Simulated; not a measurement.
# CsHgN3O6, PBE: a self-consistent calculation at fixed positions

Program: an electronic-structure code (development build), plane waves with its own PAW datasets. The cell is strained, with displaced atoms. It was generated, and needn't be a real material.

## Input

Lengths are in Å, energies in eV and positions fractional. Keys for the starting density, mixing and convergence are left out.

```yaml
crystal:
  lattice:
    - [5.461854, 0.040875, -0.045367]
    - [0.040875, 5.444681, -0.02089]
    - [-0.045367, -0.02089, 5.569616]
  atoms:
    - { symbol: Cs, position: [0.017941, 0.989065, 0.001217] }
    - { symbol: Hg, position: [0.496724, 0.490399, 0.47428] }
    - { symbol: "N", position: [0.011942, 0.499515, 0.507337] }
    - { symbol: "N", position: [0.479495, 0.980367, 0.468608] }
    - { symbol: "N", position: [0.5182, 0.496143, 0.007799] }
    - { symbol: O, position: [0.017513, 0.227155, 0.473286] }
    - { symbol: O, position: [0.013939, 0.777694, 0.477302] }
    - { symbol: O, position: [0.492325, 0.984183, 0.227087] }
    - { symbol: O, position: [0.473107, 0.003129, 0.749098] }
    - { symbol: O, position: [0.24273, 0.496769, 0.010762] }
    - { symbol: O, position: [0.746208, 0.492246, 0.000281] }
kpoints:
  mp_grid: { grid: [4, 4, 3], shift: [0.0, 0.5, 0.0] }
magnetization:
  spin_polarized: false
scf:
  occupations: { method: fermi_dirac }
  lower_state_search: "off"
hamiltonian:
  pseudopotentials: { kind: paw }
  xc: pbe
basis:
  ecutwfc: 420
```

## Result

- Free energy: -24016.9287 eV per cell, -2183.3572 eV per atom (its zero depends on the PAW datasets)
- Energy extrapolated to zero smearing: -24016.7135 eV per cell
- Valence electrons: 80
- k-points at the start of the run: 24
- Spin: not polarised

Electrons near each atom are the smooth valence density's integral over a sphere (radii in Å: Cs 1.40, Hg 1.40, N 1.02, O 0.95). The spheres may overlap, only waves up to 11 Å⁻¹ are summed, and the values aren't ionic charges.

| Atom | Electrons |
|---|---|
| Cs 1 | 6.73 |
| Hg 2 | 18.46 |
| N 3 | 4.69 |
| N 4 | 4.92 |
| N 5 | 5.31 |
| O 6 | 5.46 |
| O 7 | 5.43 |
| O 8 | 5.64 |
| O 9 | 5.38 |
| O 10 | 5.42 |
| O 11 | 5.81 |

Long-wave Fourier components of the smooth valence density, as its integral over the cell times exp(-iG·r), in electrons:

| h k l | d, Å | Re | Im |
|---|---|---|---|
| 0 0 1 | 5.569 | -14.1 | -5.55 |
| 1 0 0 | 5.461 | -14.8 | -3.78 |
| 0 1 0 | 5.444 | -13.3 | -0.13 |
| 1 0 -1 | 3.931 | 5.24 | -0.11 |
| 0 1 -1 | 3.907 | 4.68 | -1.46 |
| 1 1 0 | 3.885 | 7.49 | -1.56 |
| 0 1 1 | 3.879 | 5.42 | 2.18 |
| 1 0 1 | 3.868 | 5.16 | 3.72 |
| 1 -1 0 | 3.827 | 7.14 | -2.35 |
| 1 1 -1 | 3.212 | -2.08 | 1.43 |
| 1 -1 -1 | 3.163 | -3.73 | 1.63 |
| 1 1 1 | 3.161 | -1.81 | -2.97 |
| 1 -1 1 | 3.145 | -1.10 | -2.68 |
| 0 0 2 | 2.784 | 29.7 | 4.81 |

This state isn't known to be the ground state.
